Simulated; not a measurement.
# CsTePd5S2, BLYP: a self-consistent calculation at fixed positions

Program: an electronic-structure code (development build), plane waves with its own PAW datasets. The cell is a slab in vacuum. It was generated, and needn't be a real material.

## Input

Lengths are in Å, energies in eV and positions fractional. Keys for the starting density, mixing and convergence are left out.

```yaml
crystal:
  lattice:
    - [10.820408, 0.0, 0.0]
    - [-0.061552, -4.256006, 0.0]
    - [0.0, 0.0, 11.952406]
  atoms:
    - { symbol: Cs, position: [0.503526, 0.493147, 0.094225] }
    - { symbol: Te, position: [0.996812, 0.47305, 0.095689] }
    - { symbol: Pd, position: [0.993293, 0.018832, 0.273677] }
    - { symbol: Pd, position: [0.198099, 0.504493, 0.27125] }
    - { symbol: Pd, position: [0.20082, 0.015896, 0.090387] }
    - { symbol: Pd, position: [0.790026, 0.495928, 0.263699] }
    - { symbol: Pd, position: [0.796863, 0.99487, 0.089556] }
    - { symbol: S, position: [0.306968, 0.988886, 0.262175] }
    - { symbol: S, position: [0.673204, 0.010747, 0.267145] }
kpoints:
  mp_grid: { grid: [2, 4, 1], shift: [0.0, 0.0, 0.0] }
magnetization:
  spin_polarized: false
scf:
  occupations: { method: fermi_dirac }
  lower_state_search: "off"
hamiltonian:
  pseudopotentials: { kind: paw }
  xc: blyp
basis:
  ecutwfc: 420
```

## Result

- Free energy: -49438.0931 eV per cell, -5493.1215 eV per atom (its zero depends on the PAW datasets)
- Energy extrapolated to zero smearing: -49437.9258 eV per cell
- Valence electrons: 127
- k-points at the start of the run: 6
- Spin: not polarised

Electrons near each atom are the smooth valence density's integral over a sphere (radii in Å: Cs 1.40, Te 1.40, Pd 1.40, S 1.32). The spheres may overlap, only waves up to 11 Å⁻¹ are summed, and the values aren't ionic charges.

| Atom | Electrons |
|---|---|
| Cs 1 | 6.68 |
| Te 2 | 13.93 |
| Pd 3 | 16.98 |
| Pd 4 | 17.12 |
| Pd 5 | 17.11 |
| Pd 6 | 17.09 |
| Pd 7 | 17.07 |
| S 8 | 5.29 |
| S 9 | 5.20 |

Long-wave Fourier components of the smooth valence density, as its integral over the cell times exp(-iG·r), in electrons:

| h k l | d, Å | Re | Im |
|---|---|---|---|
| 0 0 1 | 11.952 | 41.3 | -95.4 |
| 1 0 0 | 10.819 | 40.1 | 1.38 |
| 1 0 1 | 8.021 | 12.3 | -30.2 |
| 1 0 -1 | 8.021 | 10.1 | 32.1 |
| 0 0 2 | 5.976 | -35.0 | -34.4 |
| 2 0 0 | 5.410 | -23.1 | -1.52 |
| 1 0 2 | 5.231 | -12.0 | -9.75 |
| 1 0 -2 | 5.231 | -14.5 | 8.42 |
| 2 0 1 | 4.928 | -6.25 | 19.5 |
| 2 0 -1 | 4.928 | -3.47 | -18.5 |
| 0 1 0 | 4.256 | 5.45 | -4.88 |
| 2 0 2 | 4.011 | 11.2 | 4.99 |
| 2 0 -2 | 4.011 | 9.40 | -2.93 |
| 0 1 1 | 4.009 | 7.20 | -1.81 |

This state isn't known to be the ground state.
